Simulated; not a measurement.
# Mn2Pt2, r2SCAN with spin-orbit coupling: a self-consistent calculation at fixed positions

Program: an electronic-structure code (development build), plane waves with its own PAW datasets. The cell is a known structure type with other elements put in, at an estimated volume. It was generated, and needn't be a real material.

## Input

Lengths are in Å, energies in eV and positions fractional. Keys for the starting density, mixing and convergence are left out.

```yaml
crystal:
  lattice:
    - [3.910965, 0.0, 0.0]
    - [0.0, 3.910965, 0.0]
    - [0.0, 0.0, 3.695887]
  atoms:
    - { symbol: Mn, position: [0.0, 0.5, 0.5] }
    - { symbol: Mn, position: [0.5, 0.0, 0.5] }
    - { symbol: Pt, position: [0.0, 0.0, 0.0] }
    - { symbol: Pt, position: [0.5, 0.5, 0.0] }
kpoints:
  mp_grid: { grid: [5, 5, 5], shift: [0.5, 0.5, 0.0] }
magnetization:
  noncollinear: true
  spin_orbit: true
scf:
  occupations: { method: fermi_dirac }
hamiltonian:
  pseudopotentials: { kind: paw_fr }
  xc: r2scan
basis:
  ecutwfc: 500
```

## Result

- Free energy: -32828.2930 eV per cell, -8207.0733 eV per atom (its zero depends on the PAW datasets)
- Energy extrapolated to zero smearing: -32828.1598 eV per cell
- Valence electrons: 66
- k-points at the start of the run: 18
- Spin: spinor wavefunctions, with every site's spin moment under 0.01 μB

Electrons near each atom are the smooth valence density's integral over a sphere (radii in Å: Mn 1.40, Pt 1.40). The spheres may overlap, only waves up to 11 Å⁻¹ are summed, and the values aren't ionic charges.

| Atom | Electrons |
|---|---|
| Mn 1 | 14.58 |
| Mn 2 | 14.58 |
| Pt 3 | 17.13 |
| Pt 4 | 17.13 |

Long-wave Fourier components of the smooth valence density, as its integral over the cell times exp(-iG·r), in electrons:

| h k l | d, Å | Re | Im |
|---|---|---|---|
| 0 0 1 | 3.696 | 2.22 | 0.00 |
| 1 1 0 | 2.765 | 0.30 | 0.00 |
| 1 -1 0 | 2.765 | 0.30 | 0.00 |
| 1 1 1 | 2.214 | 31.4 | 0.00 |
| 1 1 -1 | 2.214 | 31.4 | 0.00 |
| 1 -1 1 | 2.214 | 31.4 | 0.00 |
| 1 -1 -1 | 2.214 | 31.4 | 0.00 |
| 0 2 0 | 1.956 | 26.7 | 0.00 |
| 2 0 0 | 1.956 | 26.7 | 0.00 |
| 0 0 2 | 1.848 | 24.6 | 0.00 |
| 0 2 1 | 1.728 | -3.13 | 0.00 |
| 0 2 -1 | 1.728 | -3.13 | 0.00 |
| 2 0 1 | 1.728 | -3.13 | 0.00 |
| 2 0 -1 | 1.728 | -3.13 | 0.00 |

A later search on this cell and these settings reached a state 1056 meV per atom lower, so the state above isn't the ground state.
